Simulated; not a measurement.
# CsHgBr3, a composed functional with spin-orbit coupling: a self-consistent calculation at fixed positions

Program: an electronic-structure code (development build), plane waves with its own PAW datasets. The cell is a known structure type with other elements put in, at an estimated volume. It was generated, and needn't be a real material.

## Input

Lengths are in Å, energies in eV and positions fractional. Keys for the starting density, mixing and convergence are left out.

```yaml
crystal:
  lattice:
    - [5.563077, 0.0, 0.0]
    - [0.0, 5.563077, 0.0]
    - [0.0, 0.0, 5.563077]
  atoms:
    - { symbol: Cs, position: [0.0, 0.0, 0.0] }
    - { symbol: Hg, position: [0.5, 0.5, 0.5] }
    - { symbol: Br, position: [0.0, 0.5, 0.5] }
    - { symbol: Br, position: [0.5, 0.0, 0.5] }
    - { symbol: Br, position: [0.5, 0.5, 0.0] }
kpoints:
  mp_grid: { grid: [2, 2, 2], shift: [0, 0, 0] }
magnetization:
  noncollinear: true
  spin_orbit: true
scf:
  occupations: { method: fermi_dirac }
hamiltonian:
  pseudopotentials: { kind: paw_fr }
  xc:
    exchange: pbe
    correlation: pbe
    exx: { coeff: 0.194, omega: 0.238 }
basis:
  ecutwfc: 420
```

## Result

The hybrid ran on the mesh above. Its free energy and density were then corrected to a 3×3×3 mesh, by adding the change that a PBE run showed between the two meshes.

- Free energy: -27868.6732 eV per cell, -5573.7346 eV per atom (its zero depends on the PAW datasets)
- Valence electrons: 50
- k-points at the start of the run: 4
- Spin: spinor wavefunctions, with every site's spin moment under 0.01 μB

Electrons near each atom are the smooth valence density's integral over a sphere (radii in Å: Cs 1.40, Hg 1.40, Br 1.40). The spheres may overlap, only waves up to 11 Å⁻¹ are summed, and the values aren't ionic charges.

| Atom | Electrons |
|---|---|
| Cs 1 | 6.67 |
| Hg 2 | 18.45 |
| Br 3 | 6.08 |
| Br 4 | 6.08 |
| Br 5 | 6.08 |

Long-wave Fourier components of the smooth valence density, as its integral over the cell times exp(-iG·r), in electrons:

| h k l | d, Å | Re | Im |
|---|---|---|---|
| 0 0 1 | 5.563 | -16.3 | 0.00 |
| 0 1 0 | 5.563 | -16.3 | 0.00 |
| 1 0 0 | 5.563 | -16.3 | 0.00 |
| 0 1 1 | 3.934 | 15.2 | 0.00 |
| 0 1 -1 | 3.934 | 15.2 | 0.00 |
| 1 0 1 | 3.934 | 15.2 | 0.00 |
| 1 0 -1 | 3.934 | 15.2 | 0.00 |
| 1 1 0 | 3.934 | 15.2 | 0.00 |
| 1 -1 0 | 3.934 | 15.2 | 0.00 |
| 1 1 1 | 3.212 | -0.06 | 0.00 |
| 1 1 -1 | 3.212 | -0.06 | 0.00 |
| 1 -1 1 | 3.212 | -0.06 | 0.00 |
| 1 -1 -1 | 3.212 | -0.06 | 0.00 |
| 0 0 2 | 2.781 | 21.5 | 0.00 |

This state isn't known to be the ground state.
